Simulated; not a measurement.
# Pd3Tl3Y3O4I2, PBE: a self-consistent calculation at fixed positions

Program: an electronic-structure code (development build), plane waves with its own PAW datasets. The cell is a stack of two films. It was generated, and needn't be a real material.

## Input

Lengths are in Å, energies in eV and positions fractional. Keys for the starting density, mixing and convergence are left out.

```yaml
crystal:
  lattice:
    - [3.738057, 0.005464, 0.018301]
    - [0.012659, 8.643665, 0.06458]
    - [0.05388, 0.08206, 10.863315]
  atoms:
    - { symbol: Pd, position: [0.064817, 0.885369, 0.509752] }
    - { symbol: Tl, position: [0.611923, 0.042325, 0.38919] }
    - { symbol: Tl, position: [0.627702, 0.653274, 0.508283] }
    - { symbol: Tl, position: [0.629349, 0.514147, 0.076433] }
    - { symbol: Pd, position: [0.577115, 0.889552, 0.123025] }
    - { symbol: Pd, position: [0.668993, 0.374448, 0.338178] }
    - { symbol: "Y", position: [0.148088, 0.18161, 0.171032] }
    - { symbol: "Y", position: [0.182954, 0.303811, 0.516041] }
    - { symbol: "Y", position: [0.147619, 0.681777, 0.270787] }
    - { symbol: O, position: [0.220383, 0.231622, 0.71073] }
    - { symbol: O, position: [0.689901, 0.943703, 0.631595] }
    - { symbol: I, position: [0.678888, 0.470353, 0.828137] }
    - { symbol: I, position: [0.184552, 0.84402, 0.882136] }
    - { symbol: O, position: [0.124032, 0.185952, 0.940291] }
    - { symbol: O, position: [0.685383, 0.140127, 0.775731] }
kpoints:
  mp_grid: { grid: [5, 2, 2], shift: [0.5, 0.0, 0.5] }
magnetization:
  spin_polarized: false
scf:
  occupations: { method: fermi_dirac }
  lower_state_search: "off"
hamiltonian:
  pseudopotentials: { kind: paw }
  xc: pbe
basis:
  ecutwfc: 420
```

## Result

- Free energy: -84081.8338 eV per cell, -5605.4556 eV per atom (its zero depends on the PAW datasets)
- Energy extrapolated to zero smearing: -84081.6053 eV per cell
- Valence electrons: 184
- k-points at the start of the run: 10
- Spin: not polarised

Electrons near each atom are the smooth valence density's integral over a sphere (radii in Å: Pd 1.40, Tl 1.40, Y 1.40, O 0.95, I 1.40). The spheres may overlap, only waves up to 11 Å⁻¹ are summed, and the values aren't ionic charges.

| Atom | Electrons |
|---|---|
| Pd 1 | 17.46 |
| Tl 2 | 11.46 |
| Tl 3 | 11.35 |
| Tl 4 | 11.31 |
| Pd 5 | 17.08 |
| Pd 6 | 17.33 |
| Y 7 | 8.75 |
| Y 8 | 8.93 |
| Y 9 | 8.81 |
| O 10 | 5.33 |
| O 11 | 5.37 |
| I 12 | 14.97 |
| I 13 | 14.86 |
| O 14 | 5.27 |
| O 15 | 5.09 |

Long-wave Fourier components of the smooth valence density, as its integral over the cell times exp(-iG·r), in electrons:

| h k l | d, Å | Re | Im |
|---|---|---|---|
| 0 0 1 | 10.862 | -10.7 | -13.4 |
| 0 1 0 | 8.643 | 9.01 | 5.07 |
| 0 1 1 | 6.813 | -4.64 | 4.02 |
| 0 1 -1 | 6.714 | -6.57 | 1.29 |
| 0 0 2 | 5.431 | 9.40 | 14.3 |
| 0 1 2 | 4.630 | 21.1 | 5.93 |
| 0 1 -2 | 4.568 | 0.40 | 33.4 |
| 0 2 0 | 4.322 | 4.57 | 31.3 |
| 0 2 1 | 4.036 | 6.53 | -2.70 |
| 0 2 -1 | 3.995 | 5.10 | -2.65 |
| 1 0 0 | 3.738 | -13.5 | 14.5 |
| 0 0 3 | 3.621 | -33.2 | -6.69 |
| 1 0 1 | 3.545 | -0.06 | 7.14 |
| 1 0 -1 | 3.524 | -15.3 | -15.9 |

This state isn't known to be the ground state.
